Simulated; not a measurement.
# CrF6Mg, r2SCAN +U: a self-consistent calculation at fixed positions

Program: an electronic-structure code (development build), plane waves with its own PAW datasets. The cell is strained, with displaced atoms. It was generated, and needn't be a real material.

## Input

Lengths are in Å, energies in eV and positions fractional. Keys for the starting density, mixing and convergence are left out.

```yaml
crystal:
  lattice:
    - [5.021139, -0.000999, -0.008383]
    - [-2.511435, 4.340442, -0.000909]
    - [-0.006637, -2.89836, 4.326677]
  atoms:
    - { symbol: Cr, position: [0.987899, 0.96642, 0.988587] }
    - { symbol: F, position: [0.266838, 0.918594, 0.77021] }
    - { symbol: F, position: [0.848589, 0.100002, 0.730384] }
    - { symbol: F, position: [0.650643, 0.515634, 0.736401] }
    - { symbol: F, position: [0.745153, 0.110973, 0.230444] }
    - { symbol: F, position: [0.183544, 0.94881, 0.275156] }
    - { symbol: F, position: [0.346433, 0.473581, 0.228665] }
    - { symbol: Mg, position: [0.490482, 0.012797, 0.509145] }
kpoints:
  mp_grid: { grid: [5, 5, 4], shift: [0.0, 0.5, 0.0] }
magnetization:
  spin_polarized: true
scf:
  occupations: { method: gaussian, width: 0.0202 }
hamiltonian:
  pseudopotentials: { kind: paw }
  xc: r2scan
  hubbard:
    projectors: all-electron-ortho-atomic
    sites: [{ species: Cr, l: d, u_eff: 4.99 }]
basis:
  ecutwfc: 500
```

## Result

- Free energy: -10170.8776 eV per cell, -1271.3597 eV per atom (its zero depends on the PAW datasets)
- Energy extrapolated to zero smearing: -10170.8776 eV per cell
- Valence electrons: 66
- k-points at the start of the run: 51
- Spin: collinear
- Total spin moment of the cell: about 2.0 μB

Electrons near each atom are the smooth valence density's integral over a sphere (radii in Å: Cr 1.40, F 0.96, Mg 1.40). The spheres may overlap, only waves up to 11 Å⁻¹ are summed, and the values aren't ionic charges. The spin moments are the program's own, from other spheres that don't overlap.

| Atom | Electrons | Spin moment, μB |
|---|---|---|
| Cr 1 | 14.61 | 1.68 |
| F 2 | 6.79 | -0.03 |
| F 3 | 6.77 | -0.01 |
| F 4 | 6.82 | -0.03 |
| F 5 | 6.74 | -0.05 |
| F 6 | 6.84 | 0.02 |
| F 7 | 6.75 | -0.04 |
| Mg 8 | 10.83 | 0.00 |

Eigenvalues of the Hubbard occupation matrices (spin up; spin down):

- Cr 1 3d: 0.27 0.30 0.39 0.97 0.97; 0.10 0.11 0.15 0.25 0.28

Long-wave Fourier components of the smooth valence density, as its integral over the cell times exp(-iG·r), in electrons:

| h k l | d, Å | Re | Im |
|---|---|---|---|
| 0 0 1 | 4.323 | 2.83 | 1.25 |
| 1 -1 0 | 4.124 | 3.86 | -3.03 |
| 0 1 -1 | 4.119 | 4.95 | 1.68 |
| 1 0 0 | 4.115 | 0.80 | -0.35 |
| 1 0 -1 | 3.617 | 24.5 | -0.44 |
| 1 -1 1 | 3.608 | 22.6 | 0.76 |
| 0 1 0 | 3.603 | 25.7 | -1.50 |
| 1 -1 -1 | 2.601 | 8.71 | 0.81 |
| 0 1 -2 | 2.600 | 10.7 | 0.40 |
| 1 0 1 | 2.594 | 6.91 | 0.94 |
| 2 -1 0 | 2.511 | 0.80 | 1.08 |
| 1 -2 1 | 2.507 | 1.19 | -2.73 |
| 1 1 -1 | 2.506 | 2.14 | 2.54 |
| 1 0 -2 | 2.231 | -1.48 | -2.23 |

This state isn't known to be the ground state.
